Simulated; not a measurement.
# LiRhF6Mo2Bi4, a composed functional: a self-consistent calculation at fixed positions

Program: an electronic-structure code (development build), plane waves with its own PAW datasets. The cell is a stack of two films. It was generated, and needn't be a real material.

## Input

Lengths are in Å, energies in eV and positions fractional. Keys for the starting density, mixing and convergence are left out.

```yaml
crystal:
  lattice:
    - [5.225352, -0.036188, -0.005134]
    - [-1.877075, 4.647113, 0.028546]
    - [-0.008332, 0.0485, 8.466589]
  atoms:
    - { symbol: Li, position: [0.198364, 0.557616, 0.358405] }
    - { symbol: Rh, position: [0.847421, 0.895591, 0.135648] }
    - { symbol: F, position: [0.642995, 0.080958, 0.085552] }
    - { symbol: F, position: [0.53682, 0.594756, 0.234931] }
    - { symbol: F, position: [0.411556, 0.978163, 0.428103] }
    - { symbol: F, position: [0.060613, 0.683342, 0.182783] }
    - { symbol: F, position: [0.143302, 0.152155, 0.027693] }
    - { symbol: F, position: [0.98034, 0.111741, 0.294739] }
    - { symbol: Mo, position: [0.704849, 0.892833, 0.570028] }
    - { symbol: Mo, position: [0.895048, 0.68976, 0.825323] }
    - { symbol: Bi, position: [0.348929, 0.535981, 0.784685] }
    - { symbol: Bi, position: [0.855669, 0.452629, 0.526156] }
    - { symbol: Bi, position: [0.225352, 0.047289, 0.622502] }
    - { symbol: Bi, position: [0.756089, 0.150794, 0.877159] }
kpoints:
  mp_grid: { grid: [4, 4, 2], shift: [0.5, 0.0, 0.5] }
magnetization:
  spin_polarized: false
scf:
  occupations: { method: methfessel_paxton, width: 0.0714 }
  lower_state_search: "off"
hamiltonian:
  pseudopotentials: { kind: paw }
  xc: { exchange: rpbe, correlation: pbe }
basis:
  ecutwfc: 420
```

## Result

- Free energy: -71035.5848 eV per cell, -5073.9703 eV per atom (its zero depends on the PAW datasets)
- Energy extrapolated to zero smearing: -71035.5859 eV per cell
- Valence electrons: 150
- k-points at the start of the run: 16
- Spin: not polarised

Electrons near each atom are the smooth valence density's integral over a sphere (radii in Å: Li 1.40, Rh 1.40, F 0.96, Mo 1.40, Bi 1.40). The spheres may overlap, only waves up to 11 Å⁻¹ are summed, and the values aren't ionic charges.

| Atom | Electrons |
|---|---|
| Li 1 | 3.78 |
| Rh 2 | 18.44 |
| F 3 | 7.06 |
| F 4 | 6.73 |
| F 5 | 6.82 |
| F 6 | 6.80 |
| F 7 | 6.81 |
| F 8 | 6.88 |
| Mo 9 | 13.07 |
| Mo 10 | 13.13 |
| Bi 11 | 13.23 |
| Bi 12 | 13.27 |
| Bi 13 | 13.41 |
| Bi 14 | 13.50 |

Long-wave Fourier components of the smooth valence density, as its integral over the cell times exp(-iG·r), in electrons:

| h k l | d, Å | Re | Im |
|---|---|---|---|
| 0 0 1 | 8.466 | 0.40 | 10.2 |
| 1 0 0 | 4.832 | 17.5 | 22.6 |
| 0 1 0 | 4.634 | 20.8 | 10.8 |
| 1 -1 0 | 4.249 | 10.1 | 8.38 |
| 0 0 2 | 4.233 | -3.92 | -14.9 |
| 1 0 1 | 4.201 | 10.9 | 3.28 |
| 1 0 -1 | 4.192 | 3.67 | 13.7 |
| 0 1 1 | 4.085 | 8.26 | -10.9 |
| 0 1 -1 | 4.045 | -0.58 | 8.01 |
| 1 -1 -1 | 3.811 | 5.37 | 14.4 |
| 1 -1 1 | 3.785 | 15.5 | 3.79 |
| 1 0 2 | 3.188 | 3.27 | 4.31 |
| 1 0 -2 | 3.180 | -4.94 | 14.4 |
| 0 1 2 | 3.143 | 24.6 | -32.9 |

This state isn't known to be the ground state.
